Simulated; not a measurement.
# NiI2, a composed functional: a self-consistent calculation at fixed positions

Program: an electronic-structure code (development build), plane waves with its own PAW datasets. The cell matches entry 9008014 of the Crystallography Open Database, at 0.966 times its volume per atom.

## Input

Lengths are in Å, energies in eV and positions fractional. Keys for the starting density, mixing and convergence are left out.

```yaml
crystal:
  lattice:
    - [1.92887885, 1.11363966, 6.48066723]
    - [-1.92887885, 1.11363966, 6.48066723]
    - [0.0, -2.22727932, 6.48066723]
  atoms:
    - { symbol: Ni, position: [0.0, 0.0, 0.0] }
    - { symbol: I, position: [0.25, 0.25, 0.25] }
    - { symbol: I, position: [0.75, 0.75, 0.75] }
kpoints:
  mp_grid: { grid: [6, 6, 6], shift: [0.0, 0.0, 0.0] }
magnetization:
  spin_polarized: false
scf:
  occupations: { method: fermi_dirac, width: 0.1109 }
  lower_state_search: "off"
hamiltonian:
  pseudopotentials: { kind: paw }
  xc: { exchange: b88, correlation: pbe }
basis:
  ecutwfc: 420
```

## Result

- Free energy: -20917.6423 eV per cell, -6972.5474 eV per atom (its zero depends on the PAW datasets)
- Energy extrapolated to zero smearing: -20917.5572 eV per cell
- Valence electrons: 52
- k-points at the start of the run: 32
- Spin: not polarised

Electrons near each atom are the smooth valence density's integral over a sphere (radii in Å: Ni 1.38, I 1.40). The spheres may overlap, only waves up to 11 Å⁻¹ are summed, and the values aren't ionic charges.

| Atom | Electrons |
|---|---|
| Ni 1 | 17.32 |
| I 2 | 15.05 |
| I 3 | 15.05 |

Long-wave Fourier components of the smooth valence density, as its integral over the cell times exp(-iG·r), in electrons:

| h k l | d, Å | Re | Im |
|---|---|---|---|
| 1 1 1 | 6.481 | 16.8 | 0.00 |
| 0 1 0 | 3.293 | 14.1 | 0.00 |
| 1 0 0 | 3.293 | 14.1 | 0.00 |
| 0 0 1 | 3.293 | 14.1 | 0.00 |
| 2 2 2 | 3.240 | -7.43 | 0.00 |
| 1 1 0 | 3.159 | -7.16 | 0.00 |
| 0 1 1 | 3.159 | -7.16 | 0.00 |
| 1 0 1 | 3.159 | -7.16 | 0.00 |
| 1 2 1 | 2.753 | 31.6 | 0.00 |
| 2 1 1 | 2.753 | 31.6 | 0.00 |
| 1 1 2 | 2.753 | 31.6 | 0.00 |
| 2 2 1 | 2.534 | 12.4 | 0.00 |
| 1 2 2 | 2.534 | 12.4 | 0.00 |
| 2 1 2 | 2.534 | 12.4 | 0.00 |

This state isn't known to be the ground state.
